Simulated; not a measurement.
# RbHgF3, PBE: a self-consistent calculation at fixed positions

Program: an electronic-structure code (development build), plane waves with its own PAW datasets. The cell is disordered. It was generated, and needn't be a real material.

## Input

Lengths are in Å, energies in eV and positions fractional. Keys for the starting density, mixing and convergence are left out.

```yaml
crystal:
  lattice:
    - [4.398478, -0.612527, 0.095992]
    - [-0.463274, 4.729301, 0.250542]
    - [-1.086222, 0.102952, 4.594724]
  atoms:
    - { symbol: Rb, position: [0.881725, 0.866226, 0.314657] }
    - { symbol: Hg, position: [0.738964, 0.307282, 0.752841] }
    - { symbol: F, position: [0.360477, 0.097671, 0.997815] }
    - { symbol: F, position: [0.306187, 0.393915, 0.192562] }
    - { symbol: F, position: [0.428548, 0.853081, 0.756357] }
kpoints:
  mp_grid: { grid: [4, 4, 4], shift: [0.0, 0.0, 0.0] }
magnetization:
  spin_polarized: false
scf:
  occupations: { method: fermi_dirac }
  lower_state_search: "off"
hamiltonian:
  pseudopotentials: { kind: paw }
  xc: pbe
basis:
  ecutwfc: 420
```

## Result

- Free energy: -19502.1962 eV per cell, -3900.4392 eV per atom (its zero depends on the PAW datasets)
- Energy extrapolated to zero smearing: -19502.1193 eV per cell
- Valence electrons: 50
- k-points at the start of the run: 36
- Spin: not polarised

Electrons near each atom are the smooth valence density's integral over a sphere (radii in Å: Rb 1.40, Hg 1.40, F 0.96). The spheres may overlap, only waves up to 11 Å⁻¹ are summed, and the values aren't ionic charges.

| Atom | Electrons |
|---|---|
| Rb 1 | 7.48 |
| Hg 2 | 18.45 |
| F 3 | 6.57 |
| F 4 | 6.55 |
| F 5 | 6.59 |

Long-wave Fourier components of the smooth valence density, as the integral over the cell of the density times exp(-iG·r), in electrons:

| h k l | d, Å | Re | Im |
|---|---|---|---|
| 0 1 0 | 4.623 | 2.36 | -12.9 |
| 0 0 1 | 4.612 | 6.59 | 10.9 |
| 1 0 0 | 4.239 | -8.46 | 6.05 |
| 1 -1 0 | 3.531 | -8.47 | -6.28 |
| 1 0 -1 | 3.474 | 7.31 | 0.08 |
| 0 1 1 | 3.348 | 9.92 | -5.92 |
| 0 1 -1 | 3.188 | -5.79 | -5.88 |
| 1 -1 -1 | 3.119 | -6.11 | 20.9 |
| 1 0 1 | 2.857 | -17.2 | -13.2 |
| 1 1 0 | 2.832 | 3.69 | -1.15 |
| 1 -1 1 | 2.568 | 3.89 | -25.0 |
| 1 1 -1 | 2.528 | -20.2 | -11.8 |
| 1 1 1 | 2.313 | 9.10 | 8.67 |
| 0 2 0 | 2.311 | -6.14 | 13.6 |

This state isn't known to be the ground state.
